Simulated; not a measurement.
# O8Ni4Hf2, PBE: a self-consistent calculation at fixed positions

Program: an electronic-structure code (development build), plane waves with its own PAW datasets. The cell is a known structure type with other elements put in, at an estimated volume. It was generated, and needn't be a real material.

## Input

Lengths are in Å, energies in eV and positions fractional. Keys for the starting density, mixing and convergence are left out.

```yaml
crystal:
  lattice:
    - [5.27294364, 0.0, 0.0]
    - [0.0, 3.57100549, 0.0]
    - [-1.31903345, 0.0, 6.56533682]
  atoms:
    - { symbol: O, position: [0.6377, 0.25, 0.0746] }
    - { symbol: O, position: [0.3623, 0.75, 0.9254] }
    - { symbol: O, position: [0.1361, 0.25, 0.0713] }
    - { symbol: O, position: [0.8639, 0.75, 0.9287] }
    - { symbol: Ni, position: [0.3434, 0.25, 0.8882], spin: 2.0 }
    - { symbol: Ni, position: [0.6566, 0.75, 0.1118], spin: -2.0 }
    - { symbol: Hf, position: [0.7309, 0.25, 0.4273] }
    - { symbol: Hf, position: [0.2691, 0.75, 0.5727] }
    - { symbol: O, position: [0.5472, 0.25, 0.6968] }
    - { symbol: O, position: [0.4528, 0.75, 0.3032] }
    - { symbol: O, position: [0.0612, 0.25, 0.6934] }
    - { symbol: O, position: [0.9388, 0.75, 0.3066] }
    - { symbol: Ni, position: [0.8454, 0.25, 0.871], spin: 2.0 }
    - { symbol: Ni, position: [0.1546, 0.75, 0.129], spin: -2.0 }
kpoints:
  mp_grid: { grid: [4, 5, 3], shift: [0.5, 0.5, 0.5] }
magnetization:
  spin_polarized: true
scf:
  occupations: { method: fermi_dirac }
hamiltonian:
  pseudopotentials: { kind: paw }
  xc: pbe
basis:
  ecutwfc: 420
```

## Result

- Free energy: -59333.2646 eV per cell, -4238.0903 eV per atom (its zero depends on the PAW datasets)
- Energy extrapolated to zero smearing: -59333.1630 eV per cell
- Valence electrons: 172
- k-points at the start of the run: 18
- Spin: collinear
- Total spin moment of the cell: about 0.0 μB

Electrons near each atom are the smooth valence density's integral over a sphere (radii in Å: O 0.95, Ni 1.38, Hf 1.40). The spheres may overlap, only waves up to 11 Å⁻¹ are summed, and the values aren't ionic charges. The spin moments are the program's own, from other spheres that don't overlap.

| Atom | Electrons | Spin moment, μB |
|---|---|---|
| O 1 | 5.97 | 0.11 |
| O 2 | 5.97 | -0.11 |
| O 3 | 5.91 | 0.04 |
| O 4 | 5.91 | -0.04 |
| Ni 5 | 20.47 | 0.58 |
| Ni 6 | 20.47 | -0.58 |
| Hf 7 | 24.03 | 0.07 |
| Hf 8 | 24.03 | -0.07 |
| O 9 | 5.86 | 0.05 |
| O 10 | 5.86 | -0.05 |
| O 11 | 5.87 | 0.07 |
| O 12 | 5.87 | -0.07 |
| Ni 13 | 19.99 | 0.76 |
| Ni 14 | 19.99 | -0.76 |

Long-wave Fourier components of the smooth valence density, as its integral over the cell times exp(-iG·r), in electrons:

| h k l | d, Å | Re | Im |
|---|---|---|---|
| 0 0 1 | 6.565 | 19.3 | 0.00 |
| 1 0 0 | 5.170 | -5.17 | 0.00 |
| 1 0 -1 | 4.517 | -14.1 | 0.00 |
| 1 0 1 | 3.721 | 19.5 | 0.00 |
| 0 0 2 | 3.283 | 22.5 | 0.00 |
| 0 1 1 | 3.137 | 31.1 | 0.00 |
| 0 1 -1 | 3.137 | -31.1 | 0.00 |
| 1 0 -2 | 3.057 | 22.9 | 0.00 |
| 1 1 0 | 2.938 | 33.0 | 0.00 |
| 1 -1 0 | 2.938 | -33.0 | 0.00 |
| 1 1 -1 | 2.801 | -33.8 | 0.00 |
| 1 -1 -1 | 2.801 | 33.8 | 0.00 |
| 2 0 -1 | 2.585 | 39.9 | 0.00 |
| 2 0 0 | 2.585 | -39.2 | 0.00 |

This state isn't known to be the ground state.
